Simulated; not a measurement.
# La2Se6Dy2, r2SCAN: a self-consistent calculation at fixed positions

Program: an electronic-structure code (development build), plane waves with its own PAW datasets. The cell is a known structure type with other elements put in, then strained and with its atoms displaced. It was generated, and needn't be a real material.

## Input

Lengths are in Å, energies in eV and positions fractional. Keys for the starting density, mixing and convergence are left out.

```yaml
crystal:
  lattice:
    - [4.067334, -0.013576, -0.020914]
    - [2.055551, -6.564189, 0.006008]
    - [0.051142, 0.024977, -9.890374]
  atoms:
    - { symbol: La, position: [0.760909, 0.489089, 0.744039] }
    - { symbol: La, position: [0.283226, 0.518064, 0.235362] }
    - { symbol: Se, position: [0.08684, 0.831139, 0.730362] }
    - { symbol: Se, position: [0.881198, 0.183304, 0.257979] }
    - { symbol: Dy, position: [0.048571, 0.011514, 0.011078] }
    - { symbol: Dy, position: [0.022682, 0.966425, 0.49167] }
    - { symbol: Se, position: [0.299039, 0.270695, 0.961082] }
    - { symbol: Se, position: [0.661733, 0.726644, 0.447669] }
    - { symbol: Se, position: [0.639826, 0.741955, 0.076737] }
    - { symbol: Se, position: [0.434967, 0.298428, 0.564861] }
kpoints:
  mp_grid: { grid: [5, 3, 2], shift: [0.5, 0.5, 0.0] }
magnetization:
  spin_polarized: false
scf:
  occupations: { method: gaussian, width: 0.0163 }
hamiltonian:
  pseudopotentials: { kind: paw }
  xc: r2scan
basis:
  ecutwfc: 500
```

## Result

- Free energy: -66644.0882 eV per cell, -6664.4088 eV per atom (its zero depends on the PAW datasets)
- Energy extrapolated to zero smearing: -66644.0806 eV per cell
- Valence electrons: 158
- k-points at the start of the run: 16
- Spin: not polarised

Electrons near each atom are the smooth valence density's integral over a sphere (radii in Å: La 1.40, Se 1.40, Dy 1.40). The spheres may overlap, only waves up to 11 Å⁻¹ are summed, and the values aren't ionic charges.

| Atom | Electrons |
|---|---|
| La 1 | 8.14 |
| La 2 | 8.16 |
| Se 3 | 15.23 |
| Se 4 | 15.24 |
| Dy 5 | 18.05 |
| Dy 6 | 18.02 |
| Se 7 | 15.32 |
| Se 8 | 15.27 |
| Se 9 | 15.23 |
| Se 10 | 15.14 |

Long-wave Fourier components of the smooth valence density, as its integral over the cell times exp(-iG·r), in electrons:

| h k l | d, Å | Re | Im |
|---|---|---|---|
| 0 0 1 | 9.890 | -2.32 | -4.63 |
| 0 1 0 | 6.557 | 22.0 | 2.81 |
| 0 1 -1 | 5.478 | 6.16 | -5.35 |
| 0 1 1 | 5.452 | -1.71 | -9.53 |
| 0 0 2 | 4.945 | 31.5 | -10.9 |
| 0 1 -2 | 3.958 | 20.0 | -1.05 |
| 0 1 2 | 3.938 | 26.5 | 1.68 |
| 1 1 0 | 3.892 | 20.9 | -2.25 |
| 1 0 0 | 3.877 | 17.5 | -0.98 |
| 1 1 1 | 3.632 | -25.0 | -12.1 |
| 1 0 1 | 3.624 | 20.0 | -9.45 |
| 1 1 -1 | 3.611 | 2.09 | -12.1 |
| 1 0 -1 | 3.596 | -12.9 | -12.4 |
| 0 0 3 | 3.297 | 4.86 | -6.93 |

This state isn't known to be the ground state.
